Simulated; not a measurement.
# O2C, PBEsol: a self-consistent calculation at fixed positions

Program: an electronic-structure code (development build), plane waves with its own PAW datasets. The cell is a known structure type with other elements put in, then strained and with its atoms displaced. It was generated, and needn't be a real material.

## Input

Lengths are in Å, energies in eV and positions fractional. Keys for the starting density, mixing and convergence are left out.

```yaml
crystal:
  lattice:
    - [0.062904, 2.173157, 2.160148]
    - [2.097583, 0.073132, 2.14992]
    - [2.157219, 2.222565, 0.013497]
  atoms:
    - { symbol: O, position: [0.251617, 0.263038, 0.234994] }
    - { symbol: O, position: [0.803717, 0.724847, 0.772183] }
    - { symbol: C, position: [0.01953, 0.014445, 0.870627] }
kpoints:
  mp_grid: { grid: [7, 7, 7], shift: [0.5, 0.5, 0.0] }
magnetization:
  spin_polarized: false
scf:
  occupations: { method: fermi_dirac }
  lower_state_search: "off"
hamiltonian:
  pseudopotentials: { kind: paw }
  xc: pbesol
basis:
  ecutwfc: 420
```

## Result

- Free energy: -1357.5287 eV per cell, -452.5096 eV per atom (its zero depends on the PAW datasets)
- Energy extrapolated to zero smearing: -1357.5077 eV per cell
- Valence electrons: 16
- k-points at the start of the run: 172
- Spin: not polarised

Electrons near each atom are the smooth valence density's integral over a sphere (radii in Å: O 0.95, C 1.06). The spheres may overlap, only waves up to 11 Å⁻¹ are summed, and the values aren't ionic charges.

| Atom | Electrons |
|---|---|
| O 1 | 5.62 |
| O 2 | 5.67 |
| C 3 | 3.75 |

Long-wave Fourier components of the smooth valence density, as its integral over the cell times exp(-iG·r), in electrons:

| h k l | d, Å | Re | Im |
|---|---|---|---|
| 1 1 1 | 2.522 | 0.16 | 0.98 |
| 0 0 1 | 2.501 | 2.00 | 1.05 |
| 1 0 0 | 2.424 | 2.68 | -0.39 |
| 0 1 0 | 2.409 | 0.65 | -0.13 |
| 1 0 1 | 2.159 | -5.21 | 1.96 |
| 1 1 0 | 2.148 | -5.25 | 0.62 |
| 0 1 1 | 2.093 | -5.43 | 0.64 |
| 1 1 2 | 1.548 | 3.70 | -0.15 |
| 2 1 1 | 1.531 | 3.77 | -0.93 |
| 0 1 -1 | 1.514 | 3.86 | -0.16 |
| 1 2 1 | 1.500 | 3.97 | -0.20 |
| 1 0 -1 | 1.498 | 3.75 | -0.89 |
| 1 -1 0 | 1.461 | 3.61 | -0.70 |
| 2 1 2 | 1.323 | 1.13 | -0.13 |

This state isn't known to be the ground state.
